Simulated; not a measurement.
# Si4Hf2, PBE: a self-consistent calculation at fixed positions

Program: an electronic-structure code (development build), plane waves with its own PAW datasets. The cell is strained, with displaced atoms. It was generated, and needn't be a real material.

## Input

Lengths are in Å, energies in eV and positions fractional. Keys for the starting density, mixing and convergence are left out.

```yaml
crystal:
  lattice:
    - [3.759839, 0.009911, -0.006082]
    - [1.860258, -7.39729, 0.047326]
    - [0.006031, 0.025173, -3.775798]
  atoms:
    - { symbol: Si, position: [0.388072, 0.149669, 0.767744] }
    - { symbol: Si, position: [0.531095, 0.892213, 0.239302] }
    - { symbol: Hf, position: [0.071009, 0.770558, 0.771498] }
    - { symbol: Hf, position: [0.922177, 0.224446, 0.213064] }
    - { symbol: Si, position: [0.735589, 0.523967, 0.707663] }
    - { symbol: Si, position: [0.273002, 0.502579, 0.200134] }
kpoints:
  mp_grid: { grid: [5, 3, 5], shift: [0.0, 0.0, 0.5] }
magnetization:
  spin_polarized: false
scf:
  occupations: { method: fermi_dirac, width: 0.0359 }
  lower_state_search: "off"
hamiltonian:
  pseudopotentials: { kind: paw }
  xc: pbe
basis:
  ecutwfc: 420
```

## Result

- Free energy: -33987.8069 eV per cell, -5664.6345 eV per atom (its zero depends on the PAW datasets)
- Energy extrapolated to zero smearing: -33987.8041 eV per cell
- Valence electrons: 68
- k-points at the start of the run: 38
- Spin: not polarised

Electrons near each atom are the smooth valence density's integral over a sphere (radii in Å: Si 1.40, Hf 1.40). The spheres may overlap, only waves up to 11 Å⁻¹ are summed, and the values aren't ionic charges.

| Atom | Electrons |
|---|---|
| Si 1 | 3.48 |
| Si 2 | 3.35 |
| Hf 3 | 24.15 |
| Hf 4 | 24.15 |
| Si 5 | 3.49 |
| Si 6 | 3.47 |

Long-wave Fourier components of the smooth valence density, as its integral over the cell times exp(-iG·r), in electrons:

| h k l | d, Å | Re | Im |
|---|---|---|---|
| 0 1 0 | 7.402 | 4.88 | 0.08 |
| 0 0 1 | 3.776 | 7.72 | 0.39 |
| 0 2 0 | 3.701 | -34.4 | -1.76 |
| 1 0 0 | 3.649 | 31.5 | -0.04 |
| 1 1 0 | 3.639 | 19.3 | 0.40 |
| 0 1 -1 | 3.382 | 35.6 | -1.04 |
| 0 1 1 | 3.345 | -33.2 | -2.67 |
| 1 -1 0 | 2.998 | -11.2 | -0.29 |
| 1 2 0 | 2.983 | -26.0 | -1.39 |
| 0 2 -1 | 2.661 | 1.70 | 0.29 |
| 1 0 1 | 2.632 | 18.2 | 1.07 |
| 0 2 1 | 2.625 | -12.7 | -1.55 |
| 1 1 -1 | 2.621 | 27.7 | 0.25 |
| 1 1 1 | 2.620 | -21.2 | -1.71 |

This state isn't known to be the ground state.
